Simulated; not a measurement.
# F4K2Cu, PBEsol: a self-consistent calculation at fixed positions

Program: an electronic-structure code (development build), plane waves with its own PAW datasets. The cell matches entry 1527502 of the Crystallography Open Database, at 1.042 times its volume per atom.

## Input

Lengths are in Å, energies in eV and positions fractional. Keys for the starting density, mixing and convergence are left out.

```yaml
crystal:
  lattice:
    - [0.0, 4.20456, 0.0]
    - [4.20456, 0.0, 0.0]
    - [2.10228, 2.10228, -6.453346]
  atoms:
    - { symbol: F, position: [0.0, 0.5, 0.0] }
    - { symbol: F, position: [0.5, 0.0, 0.0] }
    - { symbol: K, position: [0.3569, 0.3569, 0.2862] }
    - { symbol: K, position: [0.6431, 0.6431, 0.7138] }
    - { symbol: Cu, position: [0.0, 0.0, 0.0] }
    - { symbol: F, position: [0.1523, 0.1523, 0.6954] }
    - { symbol: F, position: [0.8477, 0.8477, 0.3046] }
kpoints:
  mp_grid: { grid: [5, 5, 3], shift: [0.5, 0.5, 0.0] }
magnetization:
  spin_polarized: false
scf:
  occupations: { method: fermi_dirac }
  lower_state_search: "off"
hamiltonian:
  pseudopotentials: { kind: paw }
  xc: pbesol
basis:
  ecutwfc: 420
```

## Result

- Free energy: -12827.1655 eV per cell, -1832.4522 eV per atom (its zero depends on the PAW datasets)
- Energy extrapolated to zero smearing: -12827.1126 eV per cell
- Valence electrons: 65
- k-points at the start of the run: 24
- Spin: not polarised

Electrons near each atom are the smooth valence density's integral over a sphere (radii in Å: F 0.96, K 1.40, Cu 1.40). The spheres may overlap, only waves up to 11 Å⁻¹ are summed, and the values aren't ionic charges.

| Atom | Electrons |
|---|---|
| F 1 | 6.67 |
| F 2 | 6.67 |
| K 3 | 7.81 |
| K 4 | 7.81 |
| Cu 5 | 18.66 |
| F 6 | 6.66 |
| F 7 | 6.66 |

Long-wave Fourier components of the smooth valence density, as its integral over the cell times exp(-iG·r), in electrons:

| h k l | d, Å | Re | Im |
|---|---|---|---|
| 0 0 1 | 6.453 | 23.1 | 0.00 |
| 0 1 0 | 3.998 | 15.3 | 0.00 |
| 0 1 1 | 3.998 | 15.3 | 0.00 |
| 1 0 0 | 3.998 | 15.3 | 0.00 |
| 1 0 1 | 3.998 | 15.3 | 0.00 |
| 0 0 2 | 3.227 | 7.65 | 0.00 |
| 0 1 2 | 3.007 | 12.9 | 0.00 |
| 0 1 -1 | 3.007 | 12.9 | 0.00 |
| 1 0 2 | 3.007 | 12.9 | 0.00 |
| 1 0 -1 | 3.007 | 12.9 | 0.00 |
| 1 1 1 | 2.973 | 24.4 | 0.00 |
| 1 -1 0 | 2.973 | 24.4 | 0.00 |
| 1 1 0 | 2.700 | -2.19 | 0.00 |
| 1 1 2 | 2.700 | -2.19 | 0.00 |

This state isn't known to be the ground state.
